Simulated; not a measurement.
# Mo2, PBEsol: a self-consistent calculation at fixed positions

Program: an electronic-structure code (development build), plane waves with its own PAW datasets. The cell is a known structure type with other elements put in, then strained and with its atoms displaced. It was generated, and needn't be a real material.

## Input

Lengths are in Å, energies in eV and positions fractional. Keys for the starting density, mixing and convergence are left out.

```yaml
crystal:
  lattice:
    - [-0.043596, 3.912391, 3.863935]
    - [1.96472, -1.937518, 1.891492]
    - [2.008751, 1.937735, -1.935305]
  atoms:
    - { symbol: Mo, position: [0.00096, 0.975872, 0.927242] }
    - { symbol: Mo, position: [0.507077, 0.560377, 0.45933] }
kpoints:
  mp_grid: { grid: [4, 6, 6], shift: [0.0, 0.5, 0.5] }
magnetization:
  spin_polarized: false
scf:
  occupations: { method: cold, width: 0.0121 }
  lower_state_search: "off"
hamiltonian:
  pseudopotentials: { kind: paw }
  xc: pbesol
basis:
  ecutwfc: 420
```

## Result

- Free energy: -9787.9558 eV per cell, -4893.9779 eV per atom (its zero depends on the PAW datasets)
- Energy extrapolated to zero smearing: -9787.9557 eV per cell
- Valence electrons: 28
- k-points at the start of the run: 72
- Spin: not polarised

Electrons near each atom are the smooth valence density's integral over a sphere (radii in Å: Mo 1.40). The spheres may overlap, only waves up to 11 Å⁻¹ are summed, and the values aren't ionic charges.

| Atom | Electrons |
|---|---|
| Mo 1 | 11.91 |
| Mo 2 | 11.91 |

Long-wave Fourier components of the smooth valence density, as its integral over the cell times exp(-iG·r), in electrons:

| h k l | d, Å | Re | Im |
|---|---|---|---|
| 1 0 0 | 5.498 | 0.01 | 0.45 |
| 0 0 1 | 3.234 | -0.59 | 1.59 |
| 0 1 0 | 3.185 | 0.48 | 4.24 |
| 1 0 -1 | 2.794 | 12.9 | -5.18 |
| 1 0 1 | 2.781 | 13.0 | 4.47 |
| 1 -1 0 | 2.780 | 13.4 | 1.19 |
| 2 0 0 | 2.749 | 13.6 | -0.69 |
| 1 1 0 | 2.732 | 12.9 | -1.81 |
| 0 1 -1 | 2.723 | 11.9 | -6.06 |
| 1 -1 1 | 2.452 | 0.73 | -1.54 |
| 1 1 -1 | 2.428 | 1.02 | 1.89 |
| 2 -1 0 | 2.102 | 0.13 | -2.09 |
| 2 0 -1 | 2.100 | -0.22 | -0.50 |
| 2 0 1 | 2.089 | -0.38 | 1.20 |

This state isn't known to be the ground state.
